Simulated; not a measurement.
# Bi2Pd4O8Li2, PBE: a self-consistent calculation at fixed positions

Program: an electronic-structure code (development build), plane waves with its own PAW datasets. The cell is a slab in vacuum. It was generated, and needn't be a real material.

## Input

Lengths are in Å, energies in eV and positions fractional. Keys for the starting density, mixing and convergence are left out.

```yaml
crystal:
  lattice:
    - [8.090648, 0.0, 0.0]
    - [-0.123371, 6.753261, 0.0]
    - [0.0, 0.0, 18.84859512]
  atoms:
    - { symbol: Bi, position: [0.772528, 0.250087, 0.42503215] }
    - { symbol: Bi, position: [0.455834, 0.742425, 0.5205773] }
    - { symbol: Pd, position: [0.107747, 0.025181, 0.46643984] }
    - { symbol: Pd, position: [0.10825, 0.505264, 0.47082733] }
    - { symbol: Pd, position: [0.76219, 0.474933, 0.58580188] }
    - { symbol: Pd, position: [0.757807, 0.955181, 0.57657948] }
    - { symbol: O, position: [0.204086, 0.227894, 0.52303312] }
    - { symbol: O, position: [0.036167, 0.525715, 0.57884916] }
    - { symbol: O, position: [0.517519, 0.244123, 0.41419813] }
    - { symbol: O, position: [0.978786, 0.937649, 0.57408039] }
    - { symbol: O, position: [0.045022, 0.743933, 0.43359487] }
    - { symbol: O, position: [0.492163, 0.957166, 0.5848687] }
    - { symbol: O, position: [0.712803, 0.725492, 0.52058056] }
    - { symbol: O, position: [0.488131, 0.428235, 0.57198135] }
    - { symbol: Li, position: [0.789397, 0.760055, 0.42057689] }
    - { symbol: Li, position: [0.436012, 0.233456, 0.52208361] }
kpoints:
  mp_grid: { grid: [3, 3, 1], shift: [0.0, 0.5, 0.0] }
magnetization:
  spin_polarized: false
scf:
  occupations: { method: fermi_dirac }
hamiltonian:
  pseudopotentials: { kind: paw }
  xc: pbe
basis:
  ecutwfc: 420
efield:
  axis: 3
  dipole_correction: true
```

## Result

- Free energy: -57615.5779 eV per cell, -3600.9736 eV per atom (its zero depends on the PAW datasets)
- Energy extrapolated to zero smearing: -57615.3614 eV per cell
- Valence electrons: 156
- k-points at the start of the run: 5
- Spin: not polarised

Electrons near each atom are the smooth valence density's integral over a sphere (radii in Å: Bi 1.40, Pd 1.40, O 0.95, Li 1.40). The spheres may overlap, only waves up to 11 Å⁻¹ are summed, and the values aren't ionic charges.

| Atom | Electrons |
|---|---|
| Bi 1 | 12.74 |
| Bi 2 | 13.07 |
| Pd 3 | 17.27 |
| Pd 4 | 17.33 |
| Pd 5 | 16.93 |
| Pd 6 | 17.69 |
| O 7 | 5.51 |
| O 8 | 5.31 |
| O 9 | 5.47 |
| O 10 | 5.48 |
| O 11 | 5.63 |
| O 12 | 5.66 |
| O 13 | 5.71 |
| O 14 | 5.49 |
| Li 15 | 2.73 |
| Li 16 | 4.13 |

Long-wave Fourier components of the smooth valence density, as its integral over the cell times exp(-iG·r), in electrons:

| h k l | d, Å | Re | Im |
|---|---|---|---|
| 0 0 1 | 18.849 | -142 | 12.1 |
| 0 0 2 | 9.424 | 106 | -19.9 |
| 1 0 0 | 8.089 | 15.2 | 20.9 |
| 1 0 1 | 7.434 | -26.7 | -22.0 |
| 1 0 -1 | 7.434 | -2.59 | -8.93 |
| 0 1 0 | 6.753 | -0.99 | 1.60 |
| 0 1 1 | 6.357 | -7.90 | -3.89 |
| 0 1 -1 | 6.357 | 9.37 | -1.24 |
| 0 0 3 | 6.283 | -58.3 | 20.8 |
| 1 0 2 | 6.138 | 34.1 | 14.0 |
| 1 0 -2 | 6.138 | -8.02 | -11.3 |
| 0 1 2 | 5.489 | 14.5 | 6.95 |
| 0 1 -2 | 5.489 | -14.8 | 2.96 |
| 1 -1 0 | 5.231 | -0.75 | -0.18 |

This state isn't known to be the ground state.
